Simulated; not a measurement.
# Fe20Gd4, r2SCAN: a self-consistent calculation at fixed positions

Program: an electronic-structure code (development build), plane waves with its own PAW datasets. The cell is disordered. It was generated, and needn't be a real material.

## Input

Lengths are in Å, energies in eV and positions fractional. Keys for the starting density, mixing and convergence are left out.

```yaml
crystal:
  lattice:
    - [6.080506, 0.273948, 0.576755]
    - [0.959218, 7.167334, 0.288069]
    - [0.772641, -1.80438, 8.358887]
  atoms:
    - { symbol: Fe, position: [0.243208, 0.001154, 0.765132] }
    - { symbol: Fe, position: [0.871785, 0.60365, 0.577603] }
    - { symbol: Fe, position: [0.530697, 0.689223, 0.762787] }
    - { symbol: Fe, position: [0.231324, 0.707293, 0.624984] }
    - { symbol: Fe, position: [0.694362, 0.854716, 0.362009] }
    - { symbol: Fe, position: [0.406971, 0.447044, 0.933012] }
    - { symbol: Fe, position: [0.540519, 0.07472, 0.603861] }
    - { symbol: Fe, position: [0.729729, 0.278899, 0.741244] }
    - { symbol: Fe, position: [0.776781, 0.435812, 0.984948] }
    - { symbol: Fe, position: [0.583104, 0.196414, 0.043997] }
    - { symbol: Fe, position: [0.973412, 0.507101, 0.297801] }
    - { symbol: Fe, position: [0.601492, 0.755808, 0.020746] }
    - { symbol: Fe, position: [0.10856, 0.985254, 0.258573] }
    - { symbol: Fe, position: [0.419275, 0.415359, 0.656344] }
    - { symbol: Fe, position: [0.074232, 0.35494, 0.660419] }
    - { symbol: Fe, position: [0.019039, 0.068636, 0.549109] }
    - { symbol: Fe, position: [0.438215, 0.0841, 0.273007] }
    - { symbol: Fe, position: [0.057916, 0.772574, 0.417173] }
    - { symbol: Fe, position: [0.828237, 0.953416, 0.11575] }
    - { symbol: Fe, position: [0.050947, 0.653461, 0.9685] }
    - { symbol: Gd, position: [0.433794, 0.53769, 0.245698] }
    - { symbol: Gd, position: [0.737282, 0.259626, 0.39159] }
    - { symbol: Gd, position: [0.826324, 0.921591, 0.797749] }
    - { symbol: Gd, position: [0.138549, 0.221083, 0.052455] }
kpoints:
  mp_grid: { grid: [3, 3, 2], shift: [0.0, 0.0, 0.0] }
magnetization:
  spin_polarized: false
scf:
  occupations: { method: gaussian, width: 0.1237 }
  lower_state_search: standard
hamiltonian:
  pseudopotentials: { kind: paw }
  xc: r2scan
basis:
  ecutwfc: 500
```

## Result

- Free energy: -127036.3503 eV per cell, -5293.1813 eV per atom (its zero depends on the PAW datasets)
- Energy extrapolated to zero smearing: -127036.1253 eV per cell
- Valence electrons: 392
- k-points at the start of the run: 10
- Spin: not polarised

Electrons near each atom are the smooth valence density's integral over a sphere (radii in Å: Fe 1.40, Gd 1.40). The spheres may overlap, only waves up to 11 Å⁻¹ are summed, and the values aren't ionic charges.

| Atom | Electrons |
|---|---|
| Fe 1 | 15.79 |
| Fe 2 | 16.00 |
| Fe 3 | 15.94 |
| Fe 4 | 15.97 |
| Fe 5 | 15.71 |
| Fe 6 | 16.11 |
| Fe 7 | 15.86 |
| Fe 8 | 16.31 |
| Fe 9 | 16.02 |
| Fe 10 | 16.11 |
| Fe 11 | 15.84 |
| Fe 12 | 15.80 |
| Fe 13 | 16.03 |
| Fe 14 | 16.24 |
| Fe 15 | 15.86 |
| Fe 16 | 16.11 |
| Fe 17 | 15.83 |
| Fe 18 | 16.44 |
| Fe 19 | 16.17 |
| Fe 20 | 15.49 |
| Gd 21 | 16.07 |
| Gd 22 | 16.24 |
| Gd 23 | 16.26 |
| Gd 24 | 16.18 |

Long-wave Fourier components of the smooth valence density, as the integral over the cell of the density times exp(-iG·r), in electrons:

| h k l | d, Å | Re | Im |
|---|---|---|---|
| 0 0 1 | 8.297 | -2.90 | 16.8 |
| 0 1 0 | 6.983 | 3.70 | -2.46 |
| 0 1 -1 | 5.942 | -17.0 | 12.5 |
| 1 0 0 | 5.885 | 6.13 | 24.7 |
| 1 0 1 | 5.348 | -17.5 | -1.28 |
| 1 1 0 | 5.062 | 13.2 | 25.4 |
| 0 1 1 | 4.894 | -11.4 | -27.7 |
| 1 1 1 | 4.393 | 4.82 | 11.1 |
| 1 0 -1 | 4.392 | -34.4 | 21.3 |
| 1 1 -1 | 4.253 | -15.3 | -19.9 |
| 0 0 2 | 4.149 | -11.8 | -23.2 |
| 1 -1 1 | 4.113 | 18.9 | 11.6 |
| 1 -1 0 | 4.091 | 5.09 | -11.8 |
| 0 1 -2 | 3.917 | 5.31 | 3.72 |

This state isn't known to be the ground state. Spin polarisation was switched off, and a magnetic state may lie much lower.
